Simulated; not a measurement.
# Pt4Gd2Sn2, r2SCAN: a self-consistent calculation at fixed positions

Program: an electronic-structure code (development build), plane waves with its own PAW datasets. The cell matches entry 1523646 of the Crystallography Open Database, at 0.972 times its volume per atom.

## Input

Lengths are in Å, energies in eV and positions fractional. Keys for the starting density, mixing and convergence are left out.

```yaml
crystal:
  lattice:
    - [2.243879, 3.886512, 0.0]
    - [-2.243879, 3.886512, 0.0]
    - [0.0, 0.0, 8.978489]
  atoms:
    - { symbol: Pt, position: [0.3333, 0.3334, 0.586] }
    - { symbol: Pt, position: [0.6666, 0.6667, 0.086] }
    - { symbol: Pt, position: [0.3333, 0.3334, 0.914] }
    - { symbol: Pt, position: [0.6667, 0.6667, 0.414] }
    - { symbol: Gd, position: [0.3333, 0.3334, 0.25] }
    - { symbol: Gd, position: [0.6666, 0.6667, 0.75] }
    - { symbol: Sn, position: [0.0, 0.0, 0.0] }
    - { symbol: Sn, position: [0.0, 0.0, 0.5] }
kpoints:
  mp_grid: { grid: [5, 5, 2], shift: [0.0, 0.0, 0.5] }
magnetization:
  spin_polarized: false
scf:
  occupations: { method: fermi_dirac }
  lower_state_search: standard
hamiltonian:
  pseudopotentials: { kind: paw }
  xc: r2scan
basis:
  ecutwfc: 500
```

## Result

- Free energy: -80908.5794 eV per cell, -10113.5724 eV per atom (its zero depends on the PAW datasets)
- Energy extrapolated to zero smearing: -80908.3735 eV per cell
- Valence electrons: 136
- k-points at the start of the run: 25
- Spin: not polarised

Electrons near each atom are the smooth valence density's integral over a sphere (radii in Å: Pt 1.40, Gd 1.40, Sn 1.40). The spheres may overlap, only waves up to 11 Å⁻¹ are summed, and the values aren't ionic charges.

| Atom | Electrons |
|---|---|
| Pt 1 | 17.16 |
| Pt 2 | 17.16 |
| Pt 3 | 17.16 |
| Pt 4 | 17.16 |
| Gd 5 | 15.92 |
| Gd 6 | 15.92 |
| Sn 7 | 12.48 |
| Sn 8 | 12.48 |

Long-wave Fourier components of the smooth valence density, as its integral over the cell times exp(-iG·r), in electrons:

| h k l | d, Å | Re | Im |
|---|---|---|---|
| 0 0 2 | 4.489 | 20.7 | 0.00 |
| 0 1 0 | 3.886 | -19.6 | 0.01 |
| 1 0 0 | 3.886 | -19.6 | -0.01 |
| 1 1 0 | 3.886 | -19.6 | 0.00 |
| 0 1 1 | 3.567 | 1.60 | 0.00 |
| 0 1 -1 | 3.567 | -1.60 | 0.00 |
| 1 0 1 | 3.567 | 1.60 | -0.01 |
| 1 0 -1 | 3.567 | -1.61 | 0.00 |
| 1 1 1 | 3.567 | -1.60 | 0.00 |
| 1 1 -1 | 3.567 | 1.61 | -0.01 |
| 0 1 2 | 2.938 | 16.3 | 0.00 |
| 0 1 -2 | 2.938 | 16.3 | 0.00 |
| 1 0 2 | 2.938 | 16.3 | 0.01 |
| 1 0 -2 | 2.938 | 16.3 | 0.00 |

This state isn't known to be the ground state.
